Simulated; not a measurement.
# GdPd2Al3, PBE: a self-consistent calculation at fixed positions

Program: an electronic-structure code (development build), plane waves with its own PAW datasets. The cell matches entry 1523411 of the Crystallography Open Database, at 1.040 times its volume per atom.

## Input

Lengths are in Å, energies in eV and positions fractional. Keys for the starting density, mixing and convergence are left out.

```yaml
crystal:
  lattice:
    - [5.463324, 0.0, 0.0]
    - [-2.731662, 4.731382, 0.0]
    - [0.0, 0.0, 4.249263]
  atoms:
    - { symbol: Gd, position: [0.0, 0.0, 0.0] }
    - { symbol: Pd, position: [0.3333, 0.6667, 0.0] }
    - { symbol: Pd, position: [0.6666, 0.3333, 0.0] }
    - { symbol: Al, position: [0.5, 0.0, 0.5] }
    - { symbol: Al, position: [0.5, 0.5, 0.5] }
    - { symbol: Al, position: [0.0, 0.5, 0.5] }
kpoints:
  mp_grid: { grid: [4, 4, 4], shift: [0.0, 0.0, 0.5] }
magnetization:
  spin_polarized: false
scf:
  occupations: { method: fermi_dirac }
  lower_state_search: "off"
hamiltonian:
  pseudopotentials: { kind: paw }
  xc: pbe
basis:
  ecutwfc: 420
```

## Result

- Free energy: -24888.3032 eV per cell, -4148.0505 eV per atom (its zero depends on the PAW datasets)
- Energy extrapolated to zero smearing: -24887.8490 eV per cell
- Valence electrons: 63
- k-points at the start of the run: 14
- Spin: not polarised

Electrons near each atom are the smooth valence density's integral over a sphere (radii in Å: Gd 1.40, Pd 1.40, Al 1.40). The spheres may overlap, only waves up to 11 Å⁻¹ are summed, and the values aren't ionic charges.

| Atom | Electrons |
|---|---|
| Gd 1 | 15.79 |
| Pd 2 | 17.42 |
| Pd 3 | 17.42 |
| Al 4 | 2.23 |
| Al 5 | 2.23 |
| Al 6 | 2.23 |

Long-wave Fourier components of the smooth valence density, as its integral over the cell times exp(-iG·r), in electrons:

| h k l | d, Å | Re | Im |
|---|---|---|---|
| 0 1 0 | 4.731 | -2.51 | 0.00 |
| 1 0 0 | 4.731 | -2.52 | 0.00 |
| 1 -1 0 | 4.731 | -2.52 | 0.00 |
| 0 0 1 | 4.249 | 38.1 | 0.00 |
| 0 1 1 | 3.161 | -0.53 | 0.00 |
| 0 1 -1 | 3.161 | -0.53 | 0.00 |
| 1 0 1 | 3.161 | -0.54 | 0.00 |
| 1 0 -1 | 3.161 | -0.54 | 0.00 |
| 1 -1 1 | 3.161 | -0.54 | 0.00 |
| 1 -1 -1 | 3.161 | -0.54 | 0.00 |
| 1 1 0 | 2.732 | 30.8 | 0.01 |
| 1 -2 0 | 2.732 | 30.8 | 0.01 |
| 2 -1 0 | 2.732 | 30.8 | 0.01 |
| 0 2 0 | 2.366 | -0.83 | 0.00 |

This state isn't known to be the ground state.
